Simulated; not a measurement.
# Li4Fe2Sn2O8, revPBE: a self-consistent calculation at fixed positions

Program: an electronic-structure code (development build), plane waves with its own PAW datasets. The cell is a known structure type with other elements put in, at an estimated volume. It was generated, and needn't be a real material.

## Input

Lengths are in Å, energies in eV and positions fractional. Keys for the starting density, mixing and convergence are left out.

```yaml
crystal:
  lattice:
    - [6.586063, 0.0, 0.0]
    - [0.0, 5.614328, 0.0]
    - [0.0, 0.0, 5.21641]
  atoms:
    - { symbol: Li, position: [0.24615, 0.33081, 0.00692] }
    - { symbol: Li, position: [0.25385, 0.66919, 0.50692] }
    - { symbol: Li, position: [0.75385, 0.33081, 0.00692] }
    - { symbol: Li, position: [0.74615, 0.66919, 0.50692] }
    - { symbol: Fe, position: [0.5, 0.82806, 0.99801] }
    - { symbol: Fe, position: [0.0, 0.17194, 0.49801] }
    - { symbol: Sn, position: [0.0, 0.83175, 0.00943] }
    - { symbol: Sn, position: [0.5, 0.16825, 0.50943] }
    - { symbol: O, position: [0.21837, 0.68523, 0.89528] }
    - { symbol: O, position: [0.28163, 0.31477, 0.39528] }
    - { symbol: O, position: [0.78163, 0.68523, 0.89528] }
    - { symbol: O, position: [0.71837, 0.31477, 0.39528] }
    - { symbol: O, position: [0.0, 0.12537, 0.92156] }
    - { symbol: O, position: [0.5, 0.87463, 0.42156] }
    - { symbol: O, position: [0.5, 0.17326, 0.84733] }
    - { symbol: O, position: [0.0, 0.82674, 0.34733] }
kpoints:
  mp_grid: { grid: [3, 3, 4], shift: [0.5, 0.0, 0.5] }
magnetization:
  spin_polarized: false
scf:
  occupations: { method: methfessel_paxton, width: 0.0217 }
  lower_state_search: "off"
hamiltonian:
  pseudopotentials: { kind: paw }
  xc: revpbe
basis:
  ecutwfc: 420
```

## Result

- Free energy: -26391.1279 eV per cell, -1649.4455 eV per atom (its zero depends on the PAW datasets)
- Energy extrapolated to zero smearing: -26391.1266 eV per cell
- Valence electrons: 120
- k-points at the start of the run: 8
- Spin: not polarised

Electrons near each atom are the smooth valence density's integral over a sphere (radii in Å: Li 1.40, Fe 1.40, Sn 1.40, O 0.95). The spheres may overlap, only waves up to 11 Å⁻¹ are summed, and the values aren't ionic charges.

| Atom | Electrons |
|---|---|
| Li 1 | 3.20 |
| Li 2 | 3.20 |
| Li 3 | 3.20 |
| Li 4 | 3.20 |
| Fe 5 | 15.33 |
| Fe 6 | 15.33 |
| Sn 7 | 14.80 |
| Sn 8 | 14.80 |
| O 9 | 5.84 |
| O 10 | 5.84 |
| O 11 | 5.84 |
| O 12 | 5.84 |
| O 13 | 5.88 |
| O 14 | 5.88 |
| O 15 | 5.84 |
| O 16 | 5.84 |

Long-wave Fourier components of the smooth valence density, as its integral over the cell times exp(-iG·r), in electrons:

| h k l | d, Å | Re | Im |
|---|---|---|---|
| 0 1 0 | 5.614 | 24.2 | 0.00 |
| 1 1 0 | 4.273 | 0.00 | -0.02 |
| 1 -1 0 | 4.273 | 0.00 | 0.02 |
| 1 0 1 | 4.089 | 0.55 | -2.62 |
| 1 0 -1 | 4.089 | 0.55 | 2.62 |
| 0 1 1 | 3.821 | -0.26 | 34.9 |
| 0 1 -1 | 3.821 | 0.26 | 34.9 |
| 1 1 1 | 3.305 | -0.61 | -1.99 |
| 1 1 -1 | 3.305 | -0.61 | 1.99 |
| 1 -1 1 | 3.305 | -0.61 | -1.99 |
| 1 -1 -1 | 3.305 | -0.61 | 1.99 |
| 2 0 0 | 3.293 | 34.7 | 0.00 |
| 2 1 0 | 2.841 | 38.5 | 0.00 |
| 2 -1 0 | 2.841 | 38.5 | 0.00 |

This state isn't known to be the ground state.
